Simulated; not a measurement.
# Lu2Br2O2, a composed functional: a self-consistent calculation at fixed positions

Program: an electronic-structure code (development build), plane waves with its own PAW datasets. The cell matches entry 2214421 of the Crystallography Open Database, at 0.972 times its volume per atom.

## Input

Lengths are in Å, energies in eV and positions fractional. Keys for the starting density, mixing and convergence are left out.

```yaml
crystal:
  lattice:
    - [3.729435, 0.0, 0.0]
    - [0.0, 3.729435, 0.0]
    - [0.0, 0.0, 8.275965]
  atoms:
    - { symbol: Lu, position: [0.75, 0.75, 0.36724] }
    - { symbol: Lu, position: [0.25, 0.25, 0.63276] }
    - { symbol: Br, position: [0.25, 0.25, 0.1718] }
    - { symbol: Br, position: [0.75, 0.75, 0.8282] }
    - { symbol: O, position: [0.75, 0.25, 0.5] }
    - { symbol: O, position: [0.25, 0.75, 0.5] }
kpoints:
  mp_grid: { grid: [3, 3, 1], shift: [0, 0, 0] }
magnetization:
  spin_polarized: false
scf:
  occupations: { method: gaussian, width: 0.1163 }
hamiltonian:
  pseudopotentials: { kind: paw }
  xc: { preset: r2scan0, exx: 0.364 }
total_charge: -1
basis:
  ecutwfc: 500
```

## Result

The hybrid ran on the mesh above. Its free energy and density were then corrected to a 5×5×2 mesh, by adding the change that an r2SCAN run showed between the two meshes.

- Free energy: -36194.2093 eV per cell, -6032.3682 eV per atom (its zero depends on the PAW datasets)
- Valence electrons: 77
- k-points at the start of the run: 3
- Spin: not polarised

Electrons near each atom are the smooth valence density's integral over a sphere (radii in Å: Lu 1.40, Br 1.40, O 0.95). The spheres may overlap, only waves up to 11 Å⁻¹ are summed, and the values aren't ionic charges.

| Atom | Electrons |
|---|---|
| Lu 1 | 23.19 |
| Lu 2 | 23.19 |
| Br 3 | 6.23 |
| Br 4 | 6.23 |
| O 5 | 5.93 |
| O 6 | 5.93 |

Long-wave Fourier components of the smooth valence density, as its integral over the cell times exp(-iG·r), in electrons:

| h k l | d, Å | Re | Im |
|---|---|---|---|
| 0 0 1 | 8.276 | -37.2 | 0.00 |
| 0 0 2 | 4.138 | 1.87 | 0.00 |
| 0 1 1 | 3.400 | 21.0 | 0.00 |
| 0 1 -1 | 3.400 | -21.0 | 0.00 |
| 1 0 1 | 3.400 | 21.0 | 0.00 |
| 1 0 -1 | 3.400 | -21.0 | 0.00 |
| 0 1 2 | 2.770 | -36.7 | 0.00 |
| 0 1 -2 | 2.770 | 36.7 | 0.00 |
| 1 0 2 | 2.770 | -36.7 | 0.00 |
| 1 0 -2 | 2.770 | 36.7 | 0.00 |
| 0 0 3 | 2.759 | 12.6 | 0.00 |
| 1 1 0 | 2.637 | -27.8 | 0.00 |
| 1 -1 0 | 2.637 | 27.8 | 0.00 |
| 1 1 1 | 2.513 | 10.8 | 0.00 |

This state isn't known to be the ground state.
